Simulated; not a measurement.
# Tl3La, a composed functional: a self-consistent calculation at fixed positions

Program: an electronic-structure code (development build), plane waves with its own PAW datasets. The cell is a known structure type with other elements put in, at an estimated volume, with no exact symmetry. It was generated, and needn't be a real material.

## Input

Lengths are in Å, energies in eV and positions fractional. Keys for the starting density, mixing and convergence are left out.

```yaml
crystal:
  lattice:
    - [4.84535477, -0.0264019, 0.06093769]
    - [-0.0264019, 4.85052258, 0.00453946]
    - [0.06093769, 0.00453946, 4.8098144]
  atoms:
    - { symbol: Tl, position: [0.963512, 0.507257, 0.46791] }
    - { symbol: Tl, position: [0.472094, 0.975144, 0.511908] }
    - { symbol: Tl, position: [0.535886, 0.469854, 0.946117] }
    - { symbol: La, position: [0.943551, 0.962192, 0.033753] }
kpoints:
  mp_grid: { grid: [4, 4, 4], shift: [0.5, 0.5, 0.0] }
magnetization:
  spin_polarized: false
scf:
  occupations: { method: fermi_dirac, width: 0.0154 }
  lower_state_search: "off"
hamiltonian:
  pseudopotentials: { kind: paw }
  xc:
    exchange: { pbe: { weight: 1.0, kappa: 1.159, mu: 0.1645 } }
    correlation: pbe
basis:
  ecutwfc: 420
```

## Result

- Free energy: -40267.6818 eV per cell, -10066.9205 eV per atom (its zero depends on the PAW datasets)
- Energy extrapolated to zero smearing: -40267.6808 eV per cell
- Valence electrons: 50
- k-points at the start of the run: 32
- Spin: not polarised

Electrons near each atom are the smooth valence density's integral over a sphere (radii in Å: Tl 1.40, La 1.40). The spheres may overlap, only waves up to 11 Å⁻¹ are summed, and the values aren't ionic charges.

| Atom | Electrons |
|---|---|
| Tl 1 | 11.35 |
| Tl 2 | 11.32 |
| Tl 3 | 11.34 |
| La 4 | 8.26 |

Long-wave Fourier components of the smooth valence density, as its integral over the cell times exp(-iG·r), in electrons:

| h k l | d, Å | Re | Im |
|---|---|---|---|
| 0 1 0 | 4.850 | -2.92 | 1.82 |
| 1 0 0 | 4.844 | -3.13 | 5.23 |
| 0 0 1 | 4.809 | -3.33 | 0.53 |
| 1 0 1 | 3.457 | -2.36 | -2.69 |
| 1 -1 0 | 3.446 | -3.45 | -4.90 |
| 0 1 1 | 3.418 | -2.05 | -3.24 |
| 0 1 -1 | 3.411 | -3.50 | -0.45 |
| 1 1 0 | 3.409 | -3.34 | -1.54 |
| 1 0 -1 | 3.370 | -2.87 | 8.41 |
| 1 -1 1 | 2.823 | 22.0 | 1.77 |
| 1 1 1 | 2.807 | 21.4 | 7.20 |
| 1 -1 -1 | 2.780 | 20.4 | -2.17 |
| 1 1 -1 | 2.756 | 20.1 | 2.46 |
| 0 2 0 | 2.425 | 17.3 | 4.24 |

This state isn't known to be the ground state.
